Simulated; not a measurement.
# O8As2Er2, PBE: a self-consistent calculation at fixed positions

Program: an electronic-structure code (development build), plane waves with its own PAW datasets. The cell is a known structure type with other elements put in, then strained and with its atoms displaced. It was generated, and needn't be a real material.

## Input

Lengths are in Å, energies in eV and positions fractional. Keys for the starting density, mixing and convergence are left out.

```yaml
crystal:
  lattice:
    - [-3.523154, 3.666234, 3.234622]
    - [3.50507, -3.60671, 3.147596]
    - [3.514514, 3.59807, -3.167874]
  atoms:
    - { symbol: O, position: [0.502672, 0.314685, 0.17227] }
    - { symbol: O, position: [0.075307, 0.386673, 0.310813] }
    - { symbol: O, position: [0.141311, 0.314503, 0.805141] }
    - { symbol: O, position: [0.084036, 0.766089, 0.693429] }
    - { symbol: O, position: [0.250222, 0.938486, 0.336716] }
    - { symbol: O, position: [0.678278, 0.49382, 0.820862] }
    - { symbol: O, position: [0.592403, 0.915093, 0.678234] }
    - { symbol: O, position: [0.661991, 0.838865, 0.173083] }
    - { symbol: As, position: [0.498054, 0.510114, 0.996775] }
    - { symbol: As, position: [0.247605, 0.753066, 0.513447] }
    - { symbol: Er, position: [0.001951, 0.008918, 0.002995] }
    - { symbol: Er, position: [0.757546, 0.254233, 0.500308] }
kpoints:
  mp_grid: { grid: [4, 4, 4], shift: [0.0, 0.5, 0.0] }
magnetization:
  spin_polarized: false
scf:
  occupations: { method: fermi_dirac }
  lower_state_search: "off"
hamiltonian:
  pseudopotentials: { kind: paw }
  xc: pbe
basis:
  ecutwfc: 420
```

## Result

- Free energy: -38428.6396 eV per cell, -3202.3866 eV per atom (its zero depends on the PAW datasets)
- Energy extrapolated to zero smearing: -38427.9768 eV per cell
- Valence electrons: 122
- k-points at the start of the run: 32
- Spin: not polarised

Electrons near each atom are the smooth valence density's integral over a sphere (radii in Å: O 0.95, As 1.40, Er 1.40). The spheres may overlap, only waves up to 11 Å⁻¹ are summed, and the values aren't ionic charges.

| Atom | Electrons |
|---|---|
| O 1 | 5.70 |
| O 2 | 5.76 |
| O 3 | 5.74 |
| O 4 | 5.85 |
| O 5 | 5.73 |
| O 6 | 5.78 |
| O 7 | 5.78 |
| O 8 | 5.95 |
| As 9 | 16.85 |
| As 10 | 16.67 |
| Er 11 | 19.90 |
| Er 12 | 19.86 |

Long-wave Fourier components of the smooth valence density, as its integral over the cell times exp(-iG·r), in electrons:

| h k l | d, Å | Re | Im |
|---|---|---|---|
| 1 -1 0 | 5.053 | 0.40 | 1.26 |
| 0 0 1 | 5.042 | 0.20 | 1.69 |
| 1 0 0 | 4.839 | 4.57 | 3.14 |
| 0 1 -1 | 4.751 | 5.54 | 4.67 |
| 1 0 -1 | 4.735 | 1.97 | -3.57 |
| 0 1 0 | 4.708 | 4.83 | -4.96 |
| 1 -1 1 | 3.632 | 61.0 | 0.05 |
| 1 -1 -1 | 3.510 | 59.0 | 2.49 |
| 1 1 -1 | 3.191 | -0.21 | -1.41 |
| 2 -1 0 | 2.903 | -3.50 | 2.09 |
| 1 0 1 | 2.893 | -2.33 | 3.20 |
| 0 1 -2 | 2.861 | -3.11 | 2.93 |
| 1 -2 1 | 2.859 | -3.61 | -3.27 |
| 2 -1 -1 | 2.849 | -1.05 | -2.72 |

This state isn't known to be the ground state.
